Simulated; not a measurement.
# Cd2Bi2Ba2, r2SCAN: a self-consistent calculation at fixed positions

Program: an electronic-structure code (development build), plane waves with its own PAW datasets. The cell is a known structure type with other elements put in, at an estimated volume. It was generated, and needn't be a real material.

## Input

Lengths are in Å, energies in eV and positions fractional. Keys for the starting density, mixing and convergence are left out.

```yaml
crystal:
  lattice:
    - [4.87113, 0.0, 0.0]
    - [-2.435565, 4.218526, 0.0]
    - [0.0, 0.0, 9.72783]
  atoms:
    - { symbol: Cd, position: [0.3333, 0.6667, 0.75] }
    - { symbol: Cd, position: [0.6666, 0.3333, 0.25] }
    - { symbol: Bi, position: [0.3333, 0.6667, 0.25] }
    - { symbol: Bi, position: [0.6666, 0.3333, 0.75] }
    - { symbol: Ba, position: [0.0, 0.0, 0.0] }
    - { symbol: Ba, position: [0.0, 0.0, 0.5] }
kpoints:
  mp_grid: { grid: [4, 4, 2], shift: [0.0, 0.0, 0.0] }
magnetization:
  spin_polarized: false
scf:
  occupations: { method: fermi_dirac }
  lower_state_search: "off"
hamiltonian:
  pseudopotentials: { kind: paw }
  xc: r2scan
basis:
  ecutwfc: 500
```

## Result

- Free energy: -53291.2126 eV per cell, -8881.8688 eV per atom (its zero depends on the PAW datasets)
- Energy extrapolated to zero smearing: -53291.1360 eV per cell
- Valence electrons: 90
- k-points at the start of the run: 14
- Spin: not polarised

Electrons near each atom are the smooth valence density's integral over a sphere (radii in Å: Cd 1.40, Bi 1.40, Ba 1.40). The spheres may overlap, only waves up to 11 Å⁻¹ are summed, and the values aren't ionic charges.

| Atom | Electrons |
|---|---|
| Cd 1 | 18.85 |
| Cd 2 | 18.85 |
| Bi 3 | 13.02 |
| Bi 4 | 13.02 |
| Ba 5 | 7.36 |
| Ba 6 | 7.36 |

Long-wave Fourier components of the smooth valence density, as its integral over the cell times exp(-iG·r), in electrons:

| h k l | d, Å | Re | Im |
|---|---|---|---|
| 0 0 2 | 4.864 | -44.4 | 0.00 |
| 0 1 0 | 4.218 | -15.9 | 0.00 |
| 1 0 0 | 4.218 | -15.9 | -0.01 |
| 1 -1 0 | 4.218 | -15.9 | -0.01 |
| 0 1 1 | 3.870 | -9.52 | 0.00 |
| 0 1 -1 | 3.870 | 9.52 | 0.00 |
| 1 0 1 | 3.870 | 9.52 | 0.00 |
| 1 0 -1 | 3.870 | -9.52 | 0.00 |
| 1 -1 1 | 3.870 | -9.52 | 0.00 |
| 1 -1 -1 | 3.870 | 9.52 | 0.00 |
| 0 1 2 | 3.187 | 29.9 | 0.00 |
| 0 1 -2 | 3.187 | 29.9 | 0.00 |
| 1 0 2 | 3.187 | 29.9 | 0.01 |
| 1 0 -2 | 3.187 | 29.9 | 0.01 |

This state isn't known to be the ground state.
